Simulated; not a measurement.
# InK4As2, a composed functional: a self-consistent calculation at fixed positions

Program: an electronic-structure code (development build), plane waves with its own PAW datasets. The cell is a known structure type with other elements put in, at an estimated volume, with no exact symmetry. It was generated, and needn't be a real material.

## Input

Lengths are in Å, energies in eV and positions fractional. Keys for the starting density, mixing and convergence are left out.

```yaml
crystal:
  lattice:
    - [2.99746393, 5.06189564, -0.09257561]
    - [-2.89580532, 5.00320228, -0.06086126]
    - [-0.08189834, -3.48914077, 8.9455991]
  atoms:
    - { symbol: In, position: [0.978843, 0.996767, 0.013346] }
    - { symbol: K, position: [0.367445, 0.385824, 0.119243] }
    - { symbol: K, position: [0.638355, 0.583193, 0.85373] }
    - { symbol: As, position: [0.112254, 0.068673, 0.242023] }
    - { symbol: As, position: [0.90589, 0.921583, 0.762508] }
    - { symbol: K, position: [0.187782, 0.22123, 0.616997] }
    - { symbol: K, position: [0.79414, 0.7769, 0.366475] }
kpoints:
  mp_grid: { grid: [4, 4, 2], shift: [0.5, 0.5, 0.5] }
magnetization:
  spin_polarized: false
scf:
  occupations: { method: fermi_dirac }
  lower_state_search: "off"
hamiltonian:
  pseudopotentials: { kind: paw }
  xc:
    exchange: { pbe: { weight: 1.0, kappa: 1.158, mu: 0.1937 } }
    correlation: pbe
basis:
  ecutwfc: 420
```

## Result

- Free energy: -21406.3214 eV per cell, -3058.0459 eV per atom (its zero depends on the PAW datasets)
- Energy extrapolated to zero smearing: -21406.2688 eV per cell
- Valence electrons: 79
- k-points at the start of the run: 16
- Spin: not polarised

Electrons near each atom are the smooth valence density's integral over a sphere (radii in Å: In 1.40, K 1.40, As 1.40). The spheres may overlap, only waves up to 11 Å⁻¹ are summed, and the values aren't ionic charges.

| Atom | Electrons |
|---|---|
| In 1 | 12.19 |
| K 2 | 7.84 |
| K 3 | 7.85 |
| As 4 | 14.48 |
| As 5 | 14.20 |
| K 6 | 7.82 |
| K 7 | 7.82 |

Long-wave Fourier components of the smooth valence density, as its integral over the cell times exp(-iG·r), in electrons:

| h k l | d, Å | Re | Im |
|---|---|---|---|
| 0 0 1 | 8.891 | 13.2 | -0.68 |
| 1 0 0 | 5.014 | 26.3 | 0.63 |
| 1 1 -1 | 4.970 | 28.4 | 2.24 |
| 0 1 0 | 4.948 | 24.7 | -0.15 |
| 1 0 -1 | 4.827 | 16.1 | 1.30 |
| 0 1 -1 | 4.725 | 10.3 | 2.13 |
| 1 1 0 | 4.660 | 10.8 | 0.62 |
| 0 0 2 | 4.446 | -16.5 | -1.14 |
| 1 1 -2 | 4.075 | -5.26 | 3.82 |
| 1 0 1 | 4.018 | -10.8 | 1.17 |
| 0 1 1 | 4.009 | -4.76 | -2.52 |
| 1 0 -2 | 3.743 | 12.8 | 0.78 |
| 0 1 -2 | 3.675 | 8.95 | -1.16 |
| 1 1 1 | 3.606 | 9.45 | 4.19 |

This state isn't known to be the ground state.
